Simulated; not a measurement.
# K2AlF5, r2SCAN: a self-consistent calculation at fixed positions

Program: an electronic-structure code (development build), plane waves with its own PAW datasets. The cell matches entry 1000479 of the Crystallography Open Database, at 1.009 times its volume per atom.

## Input

Lengths are in Å, energies in eV and positions fractional. Keys for the starting density, mixing and convergence are left out.

```yaml
crystal:
  lattice:
    - [5.982553, 0.0, 0.0]
    - [0.0, 5.982553, 0.0]
    - [0.0, 0.0, 3.70988492]
  atoms:
    - { symbol: K, position: [0.0, 0.5, 0.5] }
    - { symbol: K, position: [0.5, 0.0, 0.5] }
    - { symbol: Al, position: [0.0, 0.0, 0.0] }
    - { symbol: F, position: [0.0, 0.0, 0.5] }
    - { symbol: F, position: [0.219, 0.219, 0.0] }
    - { symbol: F, position: [0.781, 0.219, 0.0] }
    - { symbol: F, position: [0.781, 0.781, 0.0] }
    - { symbol: F, position: [0.219, 0.781, 0.0] }
kpoints:
  mp_grid: { grid: [3, 3, 5], shift: [0.5, 0.5, 0.0] }
magnetization:
  spin_polarized: false
scf:
  occupations: { method: gaussian, width: 0.0171 }
  lower_state_search: "off"
hamiltonian:
  pseudopotentials: { kind: paw }
  xc: r2scan
basis:
  ecutwfc: 500
```

## Result

- Free energy: -7687.6612 eV per cell, -960.9577 eV per atom (its zero depends on the PAW datasets)
- Energy extrapolated to zero smearing: -7687.6612 eV per cell
- Valence electrons: 56
- k-points at the start of the run: 9
- Spin: not polarised

Electrons near each atom are the smooth valence density's integral over a sphere (radii in Å: K 1.40, Al 1.40, F 0.96). The spheres may overlap, only waves up to 11 Å⁻¹ are summed, and the values aren't ionic charges.

| Atom | Electrons |
|---|---|
| K 1 | 7.82 |
| K 2 | 7.82 |
| Al 3 | 4.01 |
| F 4 | 6.84 |
| F 5 | 6.77 |
| F 6 | 6.77 |
| F 7 | 6.77 |
| F 8 | 6.77 |

Long-wave Fourier components of the smooth valence density, as its integral over the cell times exp(-iG·r), in electrons:

| h k l | d, Å | Re | Im |
|---|---|---|---|
| 0 1 0 | 5.983 | 13.6 | 0.00 |
| 1 0 0 | 5.983 | 13.6 | 0.00 |
| 1 1 0 | 4.230 | -4.64 | 0.00 |
| 1 -1 0 | 4.230 | -4.64 | 0.00 |
| 0 0 1 | 3.710 | 7.31 | 0.00 |
| 0 1 1 | 3.153 | -0.82 | 0.00 |
| 0 1 -1 | 3.153 | -0.82 | 0.00 |
| 1 0 1 | 3.153 | -0.82 | 0.00 |
| 1 0 -1 | 3.153 | -0.82 | 0.00 |
| 0 2 0 | 2.991 | -4.60 | 0.00 |
| 2 0 0 | 2.991 | -4.60 | 0.00 |
| 1 1 1 | 2.789 | 5.22 | 0.00 |
| 1 1 -1 | 2.789 | 5.22 | 0.00 |
| 1 -1 1 | 2.789 | 5.22 | 0.00 |

This state isn't known to be the ground state.
